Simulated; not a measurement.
# F4Sr4O4H4, PBE: a self-consistent calculation at fixed positions

Program: an electronic-structure code (development build), plane waves with its own PAW datasets. The cell is a known structure type with other elements put in, at an estimated volume. It was generated, and needn't be a real material.

## Input

Lengths are in Å, energies in eV and positions fractional. Keys for the starting density, mixing and convergence are left out.

```yaml
crystal:
  lattice:
    - [6.139479, 0.0, 0.0]
    - [0.0, 7.384516, 0.0]
    - [-2.28671, 0.0, 5.413409]
  atoms:
    - { symbol: F, position: [0.3721, 0.38357, 0.7381] }
    - { symbol: F, position: [0.1279, 0.88357, 0.2619] }
    - { symbol: F, position: [0.6279, 0.61643, 0.2619] }
    - { symbol: F, position: [0.8721, 0.11643, 0.7381] }
    - { symbol: Sr, position: [0.25725, 0.1225, 0.99112] }
    - { symbol: Sr, position: [0.24275, 0.6225, 0.00888] }
    - { symbol: Sr, position: [0.74275, 0.8775, 0.00888] }
    - { symbol: Sr, position: [0.75725, 0.3775, 0.99112] }
    - { symbol: O, position: [0.1611, 0.36452, 0.1783] }
    - { symbol: O, position: [0.3389, 0.86452, 0.8217] }
    - { symbol: O, position: [0.8389, 0.63548, 0.8217] }
    - { symbol: O, position: [0.6611, 0.13548, 0.1783] }
    - { symbol: H, position: [0.208722, 0.370302, 0.383113] }
    - { symbol: H, position: [0.291278, 0.870302, 0.616887] }
    - { symbol: H, position: [0.791278, 0.629698, 0.616887] }
    - { symbol: H, position: [0.708722, 0.129698, 0.383113] }
kpoints:
  mp_grid: { grid: [3, 3, 4], shift: [0.0, 0.0, 0.0] }
magnetization:
  spin_polarized: false
scf:
  occupations: { method: tetrahedron }
  lower_state_search: "off"
hamiltonian:
  pseudopotentials: { kind: paw }
  xc: pbe
basis:
  ecutwfc: 420
```

## Result

- Free energy: -19759.4886 eV per cell, -1234.9680 eV per atom (its zero depends on the PAW datasets)
- Valence electrons: 96
- k-points at the start of the run: 14
- Spin: not polarised

Electrons near each atom are the smooth valence density's integral over a sphere (radii in Å: F 0.96, Sr 1.40, O 0.95, H 0.66). The spheres may overlap, only waves up to 11 Å⁻¹ are summed, and the values aren't ionic charges.

| Atom | Electrons |
|---|---|
| F 1 | 6.70 |
| F 2 | 6.70 |
| F 3 | 6.70 |
| F 4 | 6.70 |
| Sr 5 | 8.30 |
| Sr 6 | 8.30 |
| Sr 7 | 8.30 |
| Sr 8 | 8.30 |
| O 9 | 5.81 |
| O 10 | 5.81 |
| O 11 | 5.81 |
| O 12 | 5.81 |
| H 13 | 0.73 |
| H 14 | 0.73 |
| H 15 | 0.73 |
| H 16 | 0.73 |

Long-wave Fourier components of the smooth valence density, as its integral over the cell times exp(-iG·r), in electrons:

| h k l | d, Å | Re | Im |
|---|---|---|---|
| 0 0 1 | 5.413 | 35.6 | 0.00 |
| 1 1 0 | 4.490 | 4.37 | 0.00 |
| 1 -1 0 | 4.490 | 4.37 | 0.00 |
| 0 1 1 | 4.366 | 1.84 | 0.00 |
| 0 1 -1 | 4.366 | -1.84 | 0.00 |
| 1 1 -1 | 4.141 | -4.34 | 0.00 |
| 1 -1 -1 | 4.141 | -4.34 | 0.00 |
| 0 2 0 | 3.692 | 0.49 | 0.00 |
| 1 2 0 | 3.092 | 14.3 | 0.00 |
| 1 -2 0 | 3.092 | -14.3 | 0.00 |
| 0 2 1 | 3.050 | -0.55 | 0.00 |
| 0 2 -1 | 3.050 | -0.55 | 0.00 |
| 2 0 -1 | 3.038 | 16.9 | 0.00 |
| 1 1 1 | 3.027 | -4.99 | 0.00 |

This state isn't known to be the ground state.
